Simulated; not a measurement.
# Rh3Ti3Al2O2Cl2, a composed functional: a self-consistent calculation at fixed positions

Program: an electronic-structure code (development build), plane waves with its own PAW datasets. The cell is a stack of two films. It was generated, and needn't be a real material.

## Input

Lengths are in Å, energies in eV and positions fractional. Keys for the starting density, mixing and convergence are left out.

```yaml
crystal:
  lattice:
    - [3.294086, -0.06343, 0.018351]
    - [0.063526, -3.277004, 0.016502]
    - [0.099861, -0.08966, 17.929543]
  atoms:
    - { symbol: Rh, position: [0.01298, 0.805531, 0.039067] }
    - { symbol: Rh, position: [0.020652, 0.805129, 0.196709] }
    - { symbol: Rh, position: [0.037124, 0.8665, 0.341802] }
    - { symbol: Ti, position: [0.539018, 0.314372, 0.118508] }
    - { symbol: Ti, position: [0.586628, 0.283129, 0.267106] }
    - { symbol: Ti, position: [0.510123, 0.358994, 0.418849] }
    - { symbol: Al, position: [0.81913, 0.664947, 0.756579] }
    - { symbol: Al, position: [0.282804, 0.143654, 0.688213] }
    - { symbol: O, position: [0.327003, 0.673007, 0.702855] }
    - { symbol: O, position: [0.781063, 0.212139, 0.755652] }
    - { symbol: Cl, position: [0.309349, 0.715164, 0.880758] }
    - { symbol: Cl, position: [0.825932, 0.19608, 0.569037] }
kpoints:
  mp_grid: { grid: [6, 6, 1], shift: [0.5, 0.5, 0.0] }
magnetization:
  spin_polarized: false
scf:
  occupations: { method: fermi_dirac }
  lower_state_search: "off"
hamiltonian:
  pseudopotentials: { kind: paw }
  xc: { exchange: r2scan, correlation: pbesol }
basis:
  ecutwfc: 500
```

## Result

- Free energy: -31197.0303 eV per cell, -2599.7525 eV per atom (its zero depends on the PAW datasets)
- Energy extrapolated to zero smearing: -31196.9046 eV per cell
- Valence electrons: 119
- k-points at the start of the run: 18
- Spin: not polarised

Electrons near each atom are the smooth valence density's integral over a sphere (radii in Å: Rh 1.40, Ti 1.40, Al 1.40, O 0.95, Cl 1.28). The spheres may overlap, only waves up to 11 Å⁻¹ are summed, and the values aren't ionic charges.

| Atom | Electrons |
|---|---|
| Rh 1 | 16.08 |
| Rh 2 | 16.59 |
| Rh 3 | 16.53 |
| Ti 4 | 10.92 |
| Ti 5 | 11.28 |
| Ti 6 | 10.72 |
| Al 7 | 4.94 |
| Al 8 | 4.28 |
| O 9 | 6.14 |
| O 10 | 6.10 |
| Cl 11 | 6.21 |
| Cl 12 | 6.22 |

Long-wave Fourier components of the smooth valence density, as its integral over the cell times exp(-iG·r), in electrons:

| h k l | d, Å | Re | Im |
|---|---|---|---|
| 0 0 1 | 17.928 | 6.11 | -34.8 |
| 0 0 2 | 8.964 | -19.1 | -4.75 |
| 0 0 3 | 5.976 | 9.66 | -14.3 |
| 0 0 4 | 4.482 | -1.26 | -4.66 |
| 0 0 5 | 3.586 | 3.20 | 1.18 |
| 1 0 0 | 3.292 | 11.5 | 1.65 |
| 0 1 0 | 3.275 | 5.48 | 9.22 |
| 1 0 1 | 3.244 | 10.6 | -12.3 |
| 1 0 -1 | 3.232 | 6.48 | 5.11 |
| 0 1 1 | 3.227 | 5.93 | 8.76 |
| 0 1 -1 | 3.216 | -2.43 | 20.7 |
| 1 0 2 | 3.101 | 4.97 | -5.47 |
| 0 1 2 | 3.086 | -2.54 | 0.86 |
| 1 0 -2 | 3.079 | -4.22 | 2.60 |

This state isn't known to be the ground state.
